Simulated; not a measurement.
# Sr2V2O8, a composed functional: a self-consistent calculation at fixed positions

Program: an electronic-structure code (development build), plane waves with its own PAW datasets. The cell is a known structure type with other elements put in, at an estimated volume. It was generated, and needn't be a real material.

## Input

Lengths are in Å, energies in eV and positions fractional. Keys for the starting density, mixing and convergence are left out.

```yaml
crystal:
  lattice:
    - [0.0, 5.375244, 0.0]
    - [5.375244, 0.0, 0.0]
    - [2.687622, 2.687622, -5.994329]
  atoms:
    - { symbol: Sr, position: [0.875, 0.625, 0.75] }
    - { symbol: Sr, position: [0.125, 0.375, 0.25] }
    - { symbol: V, position: [0.375, 0.125, 0.75], spin: 2.0 }
    - { symbol: V, position: [0.625, 0.875, 0.25], spin: -2.0 }
    - { symbol: O, position: [0.1579, 0.2806, 0.9134] }
    - { symbol: O, position: [0.7806, 0.9287, 0.4134] }
    - { symbol: O, position: [0.4287, 0.806, 0.9134] }
    - { symbol: O, position: [0.306, 0.6579, 0.4134] }
    - { symbol: O, position: [0.8421, 0.7194, 0.0866] }
    - { symbol: O, position: [0.2194, 0.0713, 0.5866] }
    - { symbol: O, position: [0.5713, 0.194, 0.0866] }
    - { symbol: O, position: [0.694, 0.3421, 0.5866] }
kpoints:
  mp_grid: { grid: [4, 4, 3], shift: [0.0, 0.0, 0.5] }
magnetization:
  spin_polarized: true
scf:
  occupations: { method: gaussian, width: 0.0579 }
hamiltonian:
  pseudopotentials: { kind: paw }
  xc:
    exchange: { pbe: { weight: 1.0, kappa: 0.485, mu: 0.1611 } }
    correlation: pbesol
basis:
  ecutwfc: 420
```

## Result

- Free energy: -17323.6894 eV per cell, -1443.6408 eV per atom (its zero depends on the PAW datasets)
- Energy extrapolated to zero smearing: -17323.6838 eV per cell
- Valence electrons: 94
- k-points at the start of the run: 26
- Spin: collinear
- Total spin moment of the cell: about -2.0 μB

Electrons near each atom are the smooth valence density's integral over a sphere (radii in Å: Sr 1.40, V 1.40, O 0.95). The spheres may overlap, only waves up to 11 Å⁻¹ are summed, and the values aren't ionic charges. The spin moments are the program's own, from other spheres that don't overlap.

| Atom | Electrons | Spin moment, μB |
|---|---|---|
| Sr 1 | 8.05 | 0.00 |
| Sr 2 | 8.05 | 0.00 |
| V 3 | 14.10 | 0.09 |
| V 4 | 14.10 | 0.09 |
| O 5 | 5.58 | -0.23 |
| O 6 | 5.58 | -0.23 |
| O 7 | 5.58 | -0.23 |
| O 8 | 5.58 | -0.23 |
| O 9 | 5.58 | -0.23 |
| O 10 | 5.58 | -0.23 |
| O 11 | 5.58 | -0.23 |
| O 12 | 5.58 | -0.23 |

Long-wave Fourier components of the smooth valence density, as its integral over the cell times exp(-iG·r), in electrons:

| h k l | d, Å | Re | Im |
|---|---|---|---|
| 0 1 0 | 4.905 | 10.4 | 0.00 |
| 0 1 1 | 4.905 | 10.4 | 0.00 |
| 1 0 0 | 4.905 | -10.4 | 0.00 |
| 1 0 1 | 4.905 | 10.4 | 0.00 |
| 1 1 0 | 3.210 | -28.1 | 0.00 |
| 1 1 2 | 3.210 | 28.1 | 0.00 |
| 1 -1 1 | 3.210 | 28.1 | 0.00 |
| 1 -1 -1 | 3.210 | -28.1 | 0.00 |
| 0 1 2 | 3.207 | -12.8 | 0.00 |
| 0 1 -1 | 3.207 | -12.8 | 0.00 |
| 1 0 2 | 3.207 | 12.8 | 0.00 |
| 1 0 -1 | 3.207 | -12.8 | 0.00 |
| 0 0 2 | 2.997 | -9.14 | 0.00 |
| 0 2 1 | 2.688 | 4.83 | 0.00 |

This state isn't known to be the ground state.
